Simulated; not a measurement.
# N4Al2Y4, r2SCAN: a self-consistent calculation at fixed positions

Program: an electronic-structure code (development build), plane waves with its own PAW datasets. The cell is a known structure type with other elements put in, then strained and with its atoms displaced. It was generated, and needn't be a real material.

## Input

Lengths are in Å, energies in eV and positions fractional. Keys for the starting density, mixing and convergence are left out.

```yaml
crystal:
  lattice:
    - [4.609021, 2.629757, 0.065898]
    - [4.734402, -2.843869, -0.027643]
    - [1.488311, -0.158038, -7.209701]
  atoms:
    - { symbol: "N", position: [0.262918, 0.990766, 0.993811] }
    - { symbol: "N", position: [0.001069, 0.733252, 0.503132] }
    - { symbol: "N", position: [0.739215, 0.007515, 0.005054] }
    - { symbol: "N", position: [0.001183, 0.258593, 0.498023] }
    - { symbol: Al, position: [0.113742, 0.890921, 0.746254] }
    - { symbol: Al, position: [0.889312, 0.101203, 0.254772] }
    - { symbol: "Y", position: [0.484372, 0.212413, 0.647901] }
    - { symbol: "Y", position: [0.780728, 0.524301, 0.858248] }
    - { symbol: "Y", position: [0.511603, 0.784179, 0.354647] }
    - { symbol: "Y", position: [0.216439, 0.481677, 0.144849] }
kpoints:
  mp_grid: { grid: [4, 4, 3], shift: [0.0, 0.5, 0.5] }
magnetization:
  spin_polarized: false
scf:
  occupations: { method: cold, width: 0.127 }
  lower_state_search: "off"
hamiltonian:
  pseudopotentials: { kind: paw }
  xc: r2scan
basis:
  ecutwfc: 500
```

## Result

- Free energy: -18059.4966 eV per cell, -1805.9497 eV per atom (its zero depends on the PAW datasets)
- Energy extrapolated to zero smearing: -18059.4998 eV per cell
- Valence electrons: 70
- k-points at the start of the run: 24
- Spin: not polarised

Electrons near each atom are the smooth valence density's integral over a sphere (radii in Å: N 1.02, Al 1.40, Y 1.40). The spheres may overlap, only waves up to 11 Å⁻¹ are summed, and the values aren't ionic charges.

| Atom | Electrons |
|---|---|
| N 1 | 4.50 |
| N 2 | 4.52 |
| N 3 | 4.50 |
| N 4 | 4.52 |
| Al 5 | 1.96 |
| Al 6 | 1.96 |
| Y 7 | 8.75 |
| Y 8 | 8.76 |
| Y 9 | 8.75 |
| Y 10 | 8.76 |

Long-wave Fourier components of the smooth valence density, as its integral over the cell times exp(-iG·r), in electrons:

| h k l | d, Å | Re | Im |
|---|---|---|---|
| 0 0 1 | 7.213 | 0.19 | 0.05 |
| 0 1 0 | 4.774 | -1.54 | 0.42 |
| 1 0 0 | 4.617 | -1.98 | -0.25 |
| 1 1 0 | 4.577 | -7.56 | -0.03 |
| 1 1 1 | 4.263 | 0.15 | -0.27 |
| 0 1 1 | 4.249 | 5.92 | 0.38 |
| 1 0 1 | 4.019 | -6.48 | 0.12 |
| 1 0 -1 | 3.770 | 8.22 | 0.41 |
| 0 1 -1 | 3.758 | -8.40 | -0.08 |
| 0 0 2 | 3.606 | 7.67 | 0.12 |
| 1 1 -1 | 3.560 | 0.16 | 0.40 |
| 1 1 2 | 3.150 | 20.3 | -0.26 |
| 0 1 2 | 3.081 | -3.61 | 0.08 |
| 1 0 2 | 2.944 | -1.92 | 0.02 |

This state isn't known to be the ground state.
